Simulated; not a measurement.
# Ru2As4, a composed functional: a self-consistent calculation at fixed positions

Program: an electronic-structure code (development build), plane waves with its own PAW datasets. The cell is a known structure type with other elements put in, at an estimated volume. It was generated, and needn't be a real material.

## Input

Lengths are in Å, energies in eV and positions fractional. Keys for the starting density, mixing and convergence are left out.

```yaml
crystal:
  lattice:
    - [5.413343, 0.0, 0.0]
    - [0.0, 6.192108, 0.0]
    - [0.0, 0.0, 3.013726]
  atoms:
    - { symbol: Ru, position: [0.0, 0.0, 0.0] }
    - { symbol: Ru, position: [0.5, 0.5, 0.5] }
    - { symbol: As, position: [0.1701, 0.3671, 0.0] }
    - { symbol: As, position: [0.8299, 0.6329, 0.0] }
    - { symbol: As, position: [0.6701, 0.1329, 0.5] }
    - { symbol: As, position: [0.3299, 0.8671, 0.5] }
kpoints:
  mp_grid: { grid: [4, 3, 6], shift: [0.0, 0.0, 0.5] }
magnetization:
  spin_polarized: false
scf:
  occupations: { method: fermi_dirac }
  lower_state_search: "off"
hamiltonian:
  pseudopotentials: { kind: paw }
  xc: { exchange: { b88: 0.44, pbe: 0.56 }, correlation: pbe }
basis:
  ecutwfc: 420
```

## Result

- Free energy: -31217.5100 eV per cell, -5202.9183 eV per atom (its zero depends on the PAW datasets)
- Energy extrapolated to zero smearing: -31217.5057 eV per cell
- Valence electrons: 92
- k-points at the start of the run: 18
- Spin: not polarised

Electrons near each atom are the smooth valence density's integral over a sphere (radii in Å: Ru 1.40, As 1.40). The spheres may overlap, only waves up to 11 Å⁻¹ are summed, and the values aren't ionic charges.

| Atom | Electrons |
|---|---|
| Ru 1 | 15.46 |
| Ru 2 | 15.46 |
| As 3 | 14.29 |
| As 4 | 14.29 |
| As 5 | 14.29 |
| As 6 | 14.29 |

Long-wave Fourier components of the smooth valence density, as its integral over the cell times exp(-iG·r), in electrons:

| h k l | d, Å | Re | Im |
|---|---|---|---|
| 1 1 0 | 4.075 | 8.82 | 0.00 |
| 1 -1 0 | 4.075 | 8.82 | 0.00 |
| 0 2 0 | 3.096 | 15.7 | 0.00 |
| 0 1 1 | 2.710 | -7.58 | 0.00 |
| 0 1 -1 | 2.710 | -7.58 | 0.00 |
| 2 0 0 | 2.707 | -2.65 | 0.00 |
| 1 2 0 | 2.688 | 32.2 | 0.00 |
| 1 -2 0 | 2.688 | -32.2 | 0.00 |
| 1 0 1 | 2.633 | 34.7 | 0.00 |
| 1 0 -1 | 2.633 | 34.7 | 0.00 |
| 2 1 0 | 2.480 | -21.8 | 0.00 |
| 2 -1 0 | 2.480 | 21.8 | 0.00 |
| 1 1 1 | 2.423 | -22.2 | 0.00 |
| 1 1 -1 | 2.423 | -22.2 | 0.00 |

This state isn't known to be the ground state.
